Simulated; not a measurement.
# Ge2Sc, a composed functional with spin-orbit coupling: a self-consistent calculation at fixed positions

Program: an electronic-structure code (development build), plane waves with its own PAW datasets. The cell is a known structure type with other elements put in, at an estimated volume. It was generated, and needn't be a real material.

## Input

Lengths are in Å, energies in eV and positions fractional. Keys for the starting density, mixing and convergence are left out.

```yaml
crystal:
  lattice:
    - [3.802845, 0.0, 0.0]
    - [-1.901423, 3.293363, 0.0]
    - [0.0, 0.0, 4.089293]
  atoms:
    - { symbol: Ge, position: [0.3333, 0.6667, 0.5] }
    - { symbol: Ge, position: [0.6666, 0.3333, 0.5] }
    - { symbol: Sc, position: [0.0, 0.0, 0.0] }
kpoints:
  mp_grid: { grid: [3, 3, 3], shift: [0, 0, 0] }
magnetization:
  noncollinear: true
  spin_orbit: true
scf:
  occupations: { method: fermi_dirac }
hamiltonian:
  pseudopotentials: { kind: paw_fr }
  xc:
    exchange: pbe
    correlation: pbe
    exx: [{ coeff: 0.154, omega: 0.508 }, { coeff: 0.056 }]
basis:
  ecutwfc: 420
```

## Result

The hybrid ran on the mesh above. Its free energy and density were then corrected to a 6×6×5 mesh, by adding the change that a PBE run showed between the two meshes.

- Free energy: -10725.5662 eV per cell, -3575.1887 eV per atom (its zero depends on the PAW datasets)
- Valence electrons: 39
- k-points at the start of the run: 8
- Spin: spinor wavefunctions, with every site's spin moment under 0.01 μB

Electrons near each atom are the smooth valence density's integral over a sphere (radii in Å: Ge 1.40, Sc 1.40). The spheres may overlap, only waves up to 11 Å⁻¹ are summed, and the values aren't ionic charges.

| Atom | Electrons |
|---|---|
| Ge 1 | 13.75 |
| Ge 2 | 13.75 |
| Sc 3 | 9.54 |

Long-wave Fourier components of the smooth valence density, as its integral over the cell times exp(-iG·r), in electrons:

| h k l | d, Å | Re | Im |
|---|---|---|---|
| 0 0 1 | 4.089 | -14.6 | 0.00 |
| 0 1 0 | 3.293 | -3.43 | 0.00 |
| 1 0 0 | 3.293 | -3.44 | 0.00 |
| 1 -1 0 | 3.293 | -3.44 | 0.00 |
| 0 1 1 | 2.565 | 14.2 | 0.00 |
| 0 1 -1 | 2.565 | 14.2 | 0.00 |
| 1 0 1 | 2.565 | 14.2 | 0.00 |
| 1 0 -1 | 2.565 | 14.2 | 0.00 |
| 1 -1 1 | 2.565 | 14.2 | 0.00 |
| 1 -1 -1 | 2.565 | 14.2 | 0.00 |
| 0 0 2 | 2.045 | 19.0 | 0.00 |
| 1 1 0 | 1.901 | 17.8 | 0.00 |
| 1 -2 0 | 1.901 | 17.8 | 0.00 |
| 2 -1 0 | 1.901 | 17.8 | 0.01 |

This state isn't known to be the ground state.
